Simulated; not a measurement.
# Sn2Zr6, r2SCAN: a self-consistent calculation at fixed positions

Program: an electronic-structure code (development build), plane waves with its own PAW datasets. The cell is strained, with displaced atoms. It was generated, and needn't be a real material.

## Input

Lengths are in Å, energies in eV and positions fractional. Keys for the starting density, mixing and convergence are left out.

```yaml
crystal:
  lattice:
    - [5.617931, 0.001468, 0.002753]
    - [0.001468, 5.614428, -0.000605]
    - [0.002753, -0.000605, 5.620389]
  atoms:
    - { symbol: Sn, position: [0.976629, 0.963722, 0.026305] }
    - { symbol: Sn, position: [0.51043, 0.477342, 0.529286] }
    - { symbol: Zr, position: [0.269315, 0.022774, 0.503394] }
    - { symbol: Zr, position: [0.48801, 0.765273, 0.004613] }
    - { symbol: Zr, position: [0.74396, 0.02107, 0.433295] }
    - { symbol: Zr, position: [0.51211, 0.261801, 0.992744] }
    - { symbol: Zr, position: [0.008491, 0.487431, 0.739324] }
    - { symbol: Zr, position: [0.983326, 0.529375, 0.236925] }
kpoints:
  mp_grid: { grid: [3, 3, 3], shift: [0.5, 0.5, 0.5] }
magnetization:
  spin_polarized: false
scf:
  occupations: { method: fermi_dirac }
  lower_state_search: "off"
hamiltonian:
  pseudopotentials: { kind: paw }
  xc: r2scan
basis:
  ecutwfc: 500
```

## Result

- Free energy: -37249.0198 eV per cell, -4656.1275 eV per atom (its zero depends on the PAW datasets)
- Energy extrapolated to zero smearing: -37248.8536 eV per cell
- Valence electrons: 100
- k-points at the start of the run: 14
- Spin: not polarised

Electrons near each atom are the smooth valence density's integral over a sphere (radii in Å: Sn 1.40, Zr 1.40). The spheres may overlap, only waves up to 11 Å⁻¹ are summed, and the values aren't ionic charges.

| Atom | Electrons |
|---|---|
| Sn 1 | 12.56 |
| Sn 2 | 12.51 |
| Zr 3 | 10.10 |
| Zr 4 | 10.13 |
| Zr 5 | 10.24 |
| Zr 6 | 10.14 |
| Zr 7 | 10.08 |
| Zr 8 | 10.17 |

Long-wave Fourier components of the smooth valence density, as its integral over the cell times exp(-iG·r), in electrons:

| h k l | d, Å | Re | Im |
|---|---|---|---|
| 0 0 1 | 5.620 | 1.02 | -3.36 |
| 1 0 0 | 5.618 | -1.64 | 3.10 |
| 0 1 0 | 5.614 | 0.05 | -0.67 |
| 1 0 1 | 3.975 | 10.1 | -1.97 |
| 0 1 -1 | 3.973 | 1.77 | 12.5 |
| 1 1 0 | 3.972 | 3.44 | 5.10 |
| 0 1 1 | 3.972 | 7.55 | -0.74 |
| 1 0 -1 | 3.971 | 0.69 | 5.03 |
| 1 -1 0 | 3.970 | 2.09 | -4.35 |
| 1 1 1 | 3.245 | 4.68 | 2.86 |
| 1 -1 1 | 3.244 | 0.58 | 1.84 |
| 1 1 -1 | 3.243 | -2.06 | 2.83 |
| 1 -1 -1 | 3.241 | -0.92 | 0.97 |
| 0 0 2 | 2.810 | 23.8 | -2.83 |

This state isn't known to be the ground state.
